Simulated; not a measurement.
# Cs2VF6Li, PBE: a self-consistent calculation at fixed positions

Program: an electronic-structure code (development build), plane waves with its own PAW datasets. The cell is a known structure type with other elements put in, at an estimated volume. It was generated, and needn't be a real material.

## Input

Lengths are in Å, energies in eV and positions fractional. Keys for the starting density, mixing and convergence are left out.

```yaml
crystal:
  lattice:
    - [0.0, 4.33219689, 4.33219689]
    - [4.33219689, 0.0, 4.33219689]
    - [4.33219689, 4.33219689, 0.0]
  atoms:
    - { symbol: Cs, position: [0.25, 0.25, 0.25] }
    - { symbol: Cs, position: [0.75, 0.75, 0.75] }
    - { symbol: V, position: [0.0, 0.0, 0.0], spin: 2.0 }
    - { symbol: F, position: [0.7769, 0.2231, 0.2231] }
    - { symbol: F, position: [0.2231, 0.7769, 0.2231] }
    - { symbol: F, position: [0.2231, 0.7769, 0.7769] }
    - { symbol: F, position: [0.7769, 0.2231, 0.7769] }
    - { symbol: F, position: [0.2231, 0.2231, 0.7769] }
    - { symbol: F, position: [0.7769, 0.7769, 0.2231] }
    - { symbol: Li, position: [0.5, 0.5, 0.5] }
kpoints:
  mp_grid: { grid: [4, 4, 4], shift: [0.0, 0.0, 0.0] }
magnetization:
  spin_polarized: true
scf:
  occupations: { method: fermi_dirac }
hamiltonian:
  pseudopotentials: { kind: paw }
  xc: pbe
basis:
  ecutwfc: 420
```

## Result

- Free energy: -19320.6228 eV per cell, -1932.0623 eV per atom (its zero depends on the PAW datasets)
- Energy extrapolated to zero smearing: -19320.5284 eV per cell
- Valence electrons: 76
- k-points at the start of the run: 8
- Spin: collinear
- Total spin moment of the cell: about 2.0 μB

Electrons near each atom are the smooth valence density's integral over a sphere (radii in Å: Cs 1.40, V 1.40, F 0.96, Li 1.40). The spheres may overlap, only waves up to 11 Å⁻¹ are summed, and the values aren't ionic charges. The spin moments are the program's own, from other spheres that don't overlap.

| Atom | Electrons | Spin moment, μB |
|---|---|---|
| Cs 1 | 6.72 | 0.00 |
| Cs 2 | 6.72 | 0.00 |
| V 3 | 13.08 | 1.50 |
| F 4 | 6.72 | 0.01 |
| F 5 | 6.72 | 0.01 |
| F 6 | 6.72 | 0.01 |
| F 7 | 6.72 | 0.01 |
| F 8 | 6.72 | 0.01 |
| F 9 | 6.72 | 0.01 |
| Li 10 | 2.32 | 0.00 |

Long-wave Fourier components of the smooth valence density, as its integral over the cell times exp(-iG·r), in electrons:

| h k l | d, Å | Re | Im |
|---|---|---|---|
| 0 0 1 | 5.002 | 14.9 | 0.00 |
| 0 1 0 | 5.002 | 14.9 | 0.00 |
| 1 0 0 | 5.002 | 14.9 | 0.00 |
| 1 1 1 | 5.002 | 14.9 | 0.00 |
| 0 1 1 | 4.332 | 15.2 | 0.00 |
| 1 0 1 | 4.332 | 15.2 | 0.00 |
| 1 1 0 | 4.332 | 15.2 | 0.00 |
| 0 1 -1 | 3.063 | 6.49 | 0.00 |
| 1 0 -1 | 3.063 | 6.49 | 0.00 |
| 1 1 2 | 3.063 | 6.49 | 0.00 |
| 1 2 1 | 3.063 | 6.49 | 0.00 |
| 1 -1 0 | 3.063 | 6.49 | 0.00 |
| 2 1 1 | 3.063 | 6.49 | 0.00 |
| 0 1 2 | 2.612 | 4.25 | 0.00 |

This state isn't known to be the ground state.
